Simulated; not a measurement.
# P, PBEsol: a self-consistent calculation at fixed positions

Program: an electronic-structure code (development build), plane waves with its own PAW datasets. The system is an isolated atom, molecule or cluster in a periodic box.

## Input

Lengths are in Å, energies in eV and positions fractional. Keys for the starting density, mixing and convergence are left out.

```yaml
crystal:
  lattice:
    - [10.761267, 0.0, 0.0]
    - [0.0, 10.761267, 0.0]
    - [0.0, 0.0, 10.761267]
  atoms:
    - { symbol: P, position: [0.5, 0.5, 0.5], spin: 3.0 }
kpoints:
  mp_grid: { grid: [1, 1, 1], shift: [0.0, 0.0, 0.0] }
magnetization:
  spin_polarized: true
scf:
  occupations: { method: gaussian, width: 0.1771 }
hamiltonian:
  pseudopotentials: { kind: paw }
  xc: pbesol
basis:
  ecutwfc: 420
```

## Result

- Free energy: -736.1360 eV per cell, -736.1360 eV per atom (its zero depends on the PAW datasets)
- Energy extrapolated to zero smearing: -736.1360 eV per cell
- Valence electrons: 5
- k-points at the start of the run: 1
- Spin: collinear
- Total spin moment of the cell: about 3.0 μB

Electrons near each atom are the smooth valence density's integral over a sphere (radii in Å: P 1.39). The spheres may overlap, only waves up to 11 Å⁻¹ are summed, and the values aren't ionic charges. The spin moments are the program's own, from other spheres that don't overlap.

| Atom | Electrons | Spin moment, μB |
|---|---|---|
| P 1 | 3.72 | 3.00 |

Long-wave Fourier components of the smooth valence density, as its integral over the cell times exp(-iG·r), in electrons:

| h k l | d, Å | Re | Im |
|---|---|---|---|
| 0 0 1 | 10.761 | -4.58 | 0.00 |
| 0 1 0 | 10.761 | -4.58 | 0.00 |
| 1 0 0 | 10.761 | -4.58 | 0.00 |
| 0 1 1 | 7.609 | 4.19 | 0.00 |
| 0 1 -1 | 7.609 | 4.19 | 0.00 |
| 1 0 1 | 7.609 | 4.19 | 0.00 |
| 1 0 -1 | 7.609 | 4.19 | 0.00 |
| 1 1 0 | 7.609 | 4.19 | 0.00 |
| 1 -1 0 | 7.609 | 4.19 | 0.00 |
| 1 1 1 | 6.213 | -3.85 | 0.00 |
| 1 1 -1 | 6.213 | -3.85 | 0.00 |
| 1 -1 1 | 6.213 | -3.85 | 0.00 |
| 1 -1 -1 | 6.213 | -3.85 | 0.00 |
| 0 0 2 | 5.381 | 3.53 | 0.00 |

This state isn't known to be the ground state.
